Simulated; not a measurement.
# Si4Cu4Lu4, a composed functional: a self-consistent calculation at fixed positions

Program: an electronic-structure code (development build), plane waves with its own PAW datasets. The cell is a slab in vacuum. It was generated, and needn't be a real material.

## Input

Lengths are in Å, energies in eV and positions fractional. Keys for the starting density, mixing and convergence are left out.

```yaml
crystal:
  lattice:
    - [3.96904, 0.0, 0.0]
    - [0.005898, -7.207483, 0.0]
    - [0.0, 0.0, 23.18077314]
  atoms:
    - { symbol: Si, position: [0.491027, 0.754923, 0.3666832] }
    - { symbol: Si, position: [0.904275, 0.770575, 0.52652541] }
    - { symbol: Si, position: [0.960267, 0.247104, 0.42181626] }
    - { symbol: Si, position: [0.48882, 0.226254, 0.58637769] }
    - { symbol: Cu, position: [0.450057, 0.286263, 0.36713218] }
    - { symbol: Cu, position: [0.013758, 0.253682, 0.5292795] }
    - { symbol: Cu, position: [0.013017, 0.722458, 0.42757822] }
    - { symbol: Cu, position: [0.482301, 0.745672, 0.58636874] }
    - { symbol: Lu, position: [0.508183, 0.029856, 0.48154084] }
    - { symbol: Lu, position: [0.964629, 0.028042, 0.6333168] }
    - { symbol: Lu, position: [0.535272, 0.52072, 0.48283411] }
    - { symbol: Lu, position: [0.971002, 0.491486, 0.62058828] }
kpoints:
  mp_grid: { grid: [5, 3, 1], shift: [0.5, 0.0, 0.0] }
magnetization:
  spin_polarized: false
scf:
  occupations: { method: methfessel_paxton, width: 0.2326 }
  lower_state_search: "off"
hamiltonian:
  pseudopotentials: { kind: paw }
  xc: { exchange: r2scan, correlation: pbe }
efield:
  axis: 3
  dipole_correction: true
basis:
  ecutwfc: 500
```

## Result

- Free energy: -88042.0739 eV per cell, -7336.8395 eV per atom (its zero depends on the PAW datasets)
- Energy extrapolated to zero smearing: -88042.0717 eV per cell
- Valence electrons: 192
- k-points at the start of the run: 8
- Spin: not polarised

Electrons near each atom are the smooth valence density's integral over a sphere (radii in Å: Si 1.40, Cu 1.40, Lu 1.40). The spheres may overlap, only waves up to 11 Å⁻¹ are summed, and the values aren't ionic charges.

| Atom | Electrons |
|---|---|
| Si 1 | 2.91 |
| Si 2 | 3.76 |
| Si 3 | 3.37 |
| Si 4 | 3.69 |
| Cu 5 | 18.30 |
| Cu 6 | 18.92 |
| Cu 7 | 18.70 |
| Cu 8 | 18.75 |
| Lu 9 | 22.93 |
| Lu 10 | 22.83 |
| Lu 11 | 22.93 |
| Lu 12 | 22.82 |

Long-wave Fourier components of the smooth valence density, as its integral over the cell times exp(-iG·r), in electrons:

| h k l | d, Å | Re | Im |
|---|---|---|---|
| 0 0 1 | 23.181 | -162 | 18.7 |
| 0 0 2 | 11.590 | 88.6 | -25.2 |
| 0 0 3 | 7.727 | -14.1 | 15.0 |
| 0 1 0 | 7.207 | -7.56 | -6.13 |
| 0 1 1 | 6.883 | 1.56 | 8.24 |
| 0 1 -1 | 6.883 | 12.7 | -1.89 |
| 0 1 2 | 6.121 | 0.53 | -2.94 |
| 0 1 -2 | 6.121 | -11.1 | 8.00 |
| 0 0 4 | 5.795 | -25.6 | 6.26 |
| 0 1 3 | 5.271 | 2.54 | -3.20 |
| 0 1 -3 | 5.271 | -0.11 | -4.64 |
| 0 0 5 | 4.636 | 20.4 | -27.4 |
| 0 1 4 | 4.516 | -8.74 | 0.71 |
| 0 1 -4 | 4.516 | 17.6 | -9.43 |

This state isn't known to be the ground state.
